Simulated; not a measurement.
# TlCo3, a composed functional: a self-consistent calculation at fixed positions

Program: an electronic-structure code (development build), plane waves with its own PAW datasets. The cell is a known structure type with other elements put in, then strained and with its atoms displaced. It was generated, and needn't be a real material.

## Input

Lengths are in Å, energies in eV and positions fractional. Keys for the starting density, mixing and convergence are left out.

```yaml
crystal:
  lattice:
    - [4.122534, -0.11859, -0.00616]
    - [-0.11859, 3.84163, -0.038075]
    - [-0.00616, -0.038075, 4.049584]
  atoms:
    - { symbol: Tl, position: [0.017617, 0.971426, 0.972355] }
    - { symbol: Co, position: [0.011637, 0.486613, 0.514225], spin: 3.0 }
    - { symbol: Co, position: [0.517169, 0.964152, 0.482882], spin: 3.0 }
    - { symbol: Co, position: [0.481523, 0.59879, 0.033053], spin: 3.0 }
kpoints:
  mp_grid: { grid: [5, 5, 5], shift: [0, 0, 0] }
magnetization:
  spin_polarized: true
scf:
  occupations: { method: methfessel_paxton, width: 0.176 }
hamiltonian:
  pseudopotentials: { kind: paw }
  xc:
    exchange: pbe
    correlation: pbe
    exx: { coeff: 0.1, omega: 0.271 }
basis:
  ecutwfc: 420
```

## Result

- Free energy: -26818.5207 eV per cell, -6704.6302 eV per atom (its zero depends on the PAW datasets)
- Energy extrapolated to zero smearing: -26818.5214 eV per cell
- Valence electrons: 64
- k-points at the start of the run: 63
- Spin: collinear
- Total spin moment of the cell: about 5.1 μB

Electrons near each atom are the smooth valence density's integral over a sphere (radii in Å: Tl 1.40, Co 1.39). The spheres may overlap, only waves up to 11 Å⁻¹ are summed, and the values aren't ionic charges. The spin moments are the program's own, from other spheres that don't overlap.

| Atom | Electrons | Spin moment, μB |
|---|---|---|
| Tl 1 | 11.55 | -0.04 |
| Co 2 | 16.27 | 1.85 |
| Co 3 | 16.37 | 1.92 |
| Co 4 | 16.53 | 1.72 |

Long-wave Fourier components of the smooth valence density, as its integral over the cell times exp(-iG·r), in electrons:

| h k l | d, Å | Re | Im |
|---|---|---|---|
| 1 0 0 | 4.117 | -5.19 | -2.17 |
| 0 0 1 | 4.049 | -5.55 | -1.67 |
| 0 1 0 | 3.836 | -3.21 | 11.7 |
| 1 -1 0 | 2.894 | -8.36 | 12.4 |
| 1 0 -1 | 2.892 | -5.62 | -8.67 |
| 1 0 1 | 2.881 | -5.52 | 3.57 |
| 0 1 -1 | 2.812 | -4.77 | 5.61 |
| 0 1 1 | 2.758 | -1.52 | 7.04 |
| 1 1 0 | 2.727 | -7.15 | -6.92 |
| 1 -1 1 | 2.368 | 35.5 | -0.16 |
| 1 -1 -1 | 2.341 | 31.3 | 1.21 |
| 1 1 -1 | 2.279 | 36.0 | -2.44 |
| 1 1 1 | 2.245 | 33.0 | -4.22 |
| 2 0 0 | 2.058 | 32.7 | -2.15 |

This state isn't known to be the ground state.
